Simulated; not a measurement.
# Rh4Te8, r2SCAN: a self-consistent calculation at fixed positions

Program: an electronic-structure code (development build), plane waves with its own PAW datasets. The cell is a known structure type with other elements put in, at an estimated volume. It was generated, and needn't be a real material.

## Input

Lengths are in Å, energies in eV and positions fractional. Keys for the starting density, mixing and convergence are left out.

```yaml
crystal:
  lattice:
    - [6.411667, 0.0, 0.0]
    - [0.0, 6.411667, 0.0]
    - [0.0, 0.0, 6.411667]
  atoms:
    - { symbol: Rh, position: [0.0, 0.0, 0.0] }
    - { symbol: Rh, position: [0.5, 0.0, 0.5] }
    - { symbol: Rh, position: [0.5, 0.5, 0.0] }
    - { symbol: Rh, position: [0.0, 0.5, 0.5] }
    - { symbol: Te, position: [0.384, 0.384, 0.384] }
    - { symbol: Te, position: [0.116, 0.616, 0.884] }
    - { symbol: Te, position: [0.884, 0.116, 0.616] }
    - { symbol: Te, position: [0.616, 0.884, 0.116] }
    - { symbol: Te, position: [0.616, 0.616, 0.616] }
    - { symbol: Te, position: [0.884, 0.384, 0.116] }
    - { symbol: Te, position: [0.116, 0.884, 0.384] }
    - { symbol: Te, position: [0.384, 0.116, 0.884] }
kpoints:
  mp_grid: { grid: [3, 3, 3], shift: [0.5, 0.5, 0.5] }
magnetization:
  spin_polarized: false
scf:
  occupations: { method: fermi_dirac }
  lower_state_search: "off"
hamiltonian:
  pseudopotentials: { kind: paw }
  xc: r2scan
basis:
  ecutwfc: 500
```

## Result

- Free energy: -81623.3370 eV per cell, -6801.9447 eV per atom (its zero depends on the PAW datasets)
- Energy extrapolated to zero smearing: -81623.1909 eV per cell
- Valence electrons: 196
- k-points at the start of the run: 4
- Spin: not polarised

Electrons near each atom are the smooth valence density's integral over a sphere (radii in Å: Rh 1.40, Te 1.40). The spheres may overlap, only waves up to 11 Å⁻¹ are summed, and the values aren't ionic charges.

| Atom | Electrons |
|---|---|
| Rh 1 | 16.42 |
| Rh 2 | 16.42 |
| Rh 3 | 16.42 |
| Rh 4 | 16.42 |
| Te 5 | 14.27 |
| Te 6 | 14.27 |
| Te 7 | 14.27 |
| Te 8 | 14.27 |
| Te 9 | 14.27 |
| Te 10 | 14.27 |
| Te 11 | 14.27 |
| Te 12 | 14.27 |

Long-wave Fourier components of the smooth valence density, as its integral over the cell times exp(-iG·r), in electrons:

| h k l | d, Å | Re | Im |
|---|---|---|---|
| 1 1 1 | 3.702 | 13.6 | 0.00 |
| 1 1 -1 | 3.702 | 13.6 | 0.00 |
| 1 -1 1 | 3.702 | 13.6 | 0.00 |
| 1 -1 -1 | 3.702 | 13.6 | 0.00 |
| 0 0 2 | 3.206 | 54.3 | 0.00 |
| 0 2 0 | 3.206 | 54.3 | 0.00 |
| 2 0 0 | 3.206 | 54.3 | 0.00 |
| 0 2 1 | 2.867 | 47.6 | 0.00 |
| 0 2 -1 | 2.867 | -47.6 | 0.00 |
| 1 0 2 | 2.867 | 47.6 | 0.00 |
| 1 0 -2 | 2.867 | -47.6 | 0.00 |
| 2 1 0 | 2.867 | 47.6 | 0.00 |
| 2 -1 0 | 2.867 | -47.6 | 0.00 |
| 1 1 2 | 2.618 | -32.6 | 0.00 |

This state isn't known to be the ground state.
